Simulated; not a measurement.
# Sn4Na4Co4O2, PBE +U: a self-consistent calculation at fixed positions

Program: an electronic-structure code (development build), plane waves with its own PAW datasets. The cell is a known structure type with other elements put in, at an estimated volume. It was generated, and needn't be a real material.

## Input

Lengths are in Å, energies in eV and positions fractional. Keys for the starting density, mixing and convergence are left out.

```yaml
crystal:
  lattice:
    - [4.08200962, 4.08200962, 0.0]
    - [-4.08200962, 4.08200962, 0.0]
    - [2.04100431, 2.04100431, -8.13822679]
  atoms:
    - { symbol: Sn, position: [0.12149, 0.0, 0.75702], spin: 0.0 }
    - { symbol: Sn, position: [0.62149, 0.5, 0.75702], spin: 0.0 }
    - { symbol: Sn, position: [0.37851, 0.5, 0.24298], spin: 0.0 }
    - { symbol: Sn, position: [0.87851, 0.0, 0.24298], spin: 0.0 }
    - { symbol: Na, position: [0.3188, 0.0, 0.3624], spin: 0.0 }
    - { symbol: Na, position: [0.8188, 0.5, 0.3624], spin: 0.0 }
    - { symbol: Na, position: [0.1812, 0.5, 0.6376], spin: 0.0 }
    - { symbol: Na, position: [0.6812, 0.0, 0.6376], spin: 0.0 }
    - { symbol: Co, position: [0.25, 0.25, 0.0], spin: 3.0 }
    - { symbol: Co, position: [0.75, 0.75, 0.0], spin: 3.0 }
    - { symbol: Co, position: [0.25, 0.75, 0.0], spin: 3.0 }
    - { symbol: Co, position: [0.75, 0.25, 0.0], spin: 3.0 }
    - { symbol: O, position: [0.0, 0.5, 0.0], spin: 0.0 }
    - { symbol: O, position: [0.5, 0.0, 0.0], spin: 0.0 }
kpoints:
  mp_grid: { grid: [4, 3, 3], shift: [0.0, 0.5, 0.5] }
magnetization:
  spin_polarized: true
scf:
  occupations: { method: fermi_dirac, width: 0.079 }
hamiltonian:
  pseudopotentials: { kind: paw }
  xc: pbe
  hubbard:
    projectors: all-electron-ortho-atomic
    sites: [{ species: Co, l: d, u_eff: 3.82 }]
basis:
  ecutwfc: 420
```

## Result

- Free energy: -51671.8065 eV per cell, -3690.8433 eV per atom (its zero depends on the PAW datasets)
- Energy extrapolated to zero smearing: -51671.7617 eV per cell
- Valence electrons: 172
- k-points at the start of the run: 19 (the crystal's symmetry wasn't imposed)
- Spin: collinear
- Total spin moment of the cell: about 7.2 μB

Electrons near each atom are the smooth valence density's integral over a sphere (radii in Å: Sn 1.40, Na 1.40, Co 1.39, O 0.95). The spheres may overlap, only waves up to 11 Å⁻¹ are summed, and the values aren't ionic charges. The spin moments are the program's own, from other spheres that don't overlap.

| Atom | Electrons | Spin moment, μB |
|---|---|---|
| Sn 1 | 12.21 | 0.00 |
| Sn 2 | 12.23 | -0.14 |
| Sn 3 | 12.21 | 0.00 |
| Sn 4 | 12.23 | -0.14 |
| Na 5 | 8.35 | 0.00 |
| Na 6 | 8.36 | 0.00 |
| Na 7 | 8.35 | 0.00 |
| Na 8 | 8.36 | 0.00 |
| Co 9 | 16.45 | 1.82 |
| Co 10 | 16.45 | 1.82 |
| Co 11 | 16.45 | 1.82 |
| Co 12 | 16.45 | 1.82 |
| O 13 | 5.62 | 0.03 |
| O 14 | 5.62 | 0.03 |

Long-wave Fourier components of the smooth valence density, as its integral over the cell times exp(-iG·r), in electrons:

| h k l | d, Å | Re | Im |
|---|---|---|---|
| 0 0 1 | 8.138 | 56.6 | 0.00 |
| 1 0 0 | 5.441 | 0.00 | 0.05 |
| 1 0 1 | 5.441 | 0.00 | -0.05 |
| 0 1 1 | 4.708 | 0.00 | -0.06 |
| 0 1 -1 | 4.708 | 0.00 | 0.06 |
| 0 0 2 | 4.069 | 21.9 | 0.00 |
| 1 1 0 | 3.959 | 6.42 | 0.00 |
| 1 -1 0 | 3.959 | 6.42 | 0.00 |
| 1 1 1 | 3.959 | 6.42 | 0.00 |
| 1 -1 1 | 3.959 | 6.42 | 0.00 |
| 1 0 -1 | 3.954 | 0.00 | 0.03 |
| 1 0 2 | 3.954 | 0.00 | -0.03 |
| 1 1 -1 | 3.262 | -5.79 | 0.00 |
| 1 -1 -1 | 3.262 | -5.79 | 0.00 |

This state isn't known to be the ground state.
